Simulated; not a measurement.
# YKS2, r2SCAN: a self-consistent calculation at fixed positions

Program: an electronic-structure code (development build), plane waves with its own PAW datasets. The cell is a known structure type with other elements put in, at an estimated volume. It was generated, and needn't be a real material.

## Input

Lengths are in Å, energies in eV and positions fractional. Keys for the starting density, mixing and convergence are left out.

```yaml
crystal:
  lattice:
    - [4.165179, 0.0, 0.0]
    - [-2.08259, 3.607154, 0.0]
    - [-2.08259, 1.202385, 6.964749]
  atoms:
    - { symbol: "Y", position: [0.5, 0.5, 0.5] }
    - { symbol: K, position: [0.0, 0.0, 0.0] }
    - { symbol: S, position: [0.2426, 0.7574, 0.7278] }
    - { symbol: S, position: [0.7574, 0.2426, 0.2722] }
kpoints:
  mp_grid: { grid: [5, 5, 3], shift: [0.5, 0.5, 0.5] }
magnetization:
  spin_polarized: false
scf:
  occupations: { method: cold, width: 0.0447 }
  lower_state_search: "off"
hamiltonian:
  pseudopotentials: { kind: paw }
  xc: r2scan
basis:
  ecutwfc: 500
```

## Result

- Free energy: -7222.3008 eV per cell, -1805.5752 eV per atom (its zero depends on the PAW datasets)
- Energy extrapolated to zero smearing: -7222.3008 eV per cell
- Valence electrons: 32
- k-points at the start of the run: 24
- Spin: not polarised

Electrons near each atom are the smooth valence density's integral over a sphere (radii in Å: Y 1.40, K 1.40, S 1.32). The spheres may overlap, only waves up to 11 Å⁻¹ are summed, and the values aren't ionic charges.

| Atom | Electrons |
|---|---|
| Y 1 | 8.64 |
| K 2 | 7.89 |
| S 3 | 5.36 |
| S 4 | 5.36 |

Long-wave Fourier components of the smooth valence density, as its integral over the cell times exp(-iG·r), in electrons:

| h k l | d, Å | Re | Im |
|---|---|---|---|
| 0 0 1 | 6.965 | -2.78 | 0.00 |
| 0 1 0 | 3.555 | 0.03 | 0.00 |
| 1 -1 -1 | 3.555 | 0.03 | 0.00 |
| 1 0 0 | 3.555 | 0.03 | 0.00 |
| 0 0 2 | 3.482 | 5.26 | 0.00 |
| 0 1 1 | 3.410 | 4.96 | 0.00 |
| 1 0 -1 | 3.410 | 4.96 | 0.00 |
| 1 -1 0 | 3.410 | 4.96 | 0.00 |
| 0 1 -1 | 2.968 | 15.3 | 0.00 |
| 1 0 1 | 2.968 | 15.3 | 0.00 |
| 1 -1 -2 | 2.968 | 15.3 | 0.00 |
| 0 1 2 | 2.731 | 1.04 | 0.00 |
| 1 0 -2 | 2.731 | 1.04 | 0.00 |
| 1 -1 1 | 2.731 | 1.04 | 0.00 |

This state isn't known to be the ground state.
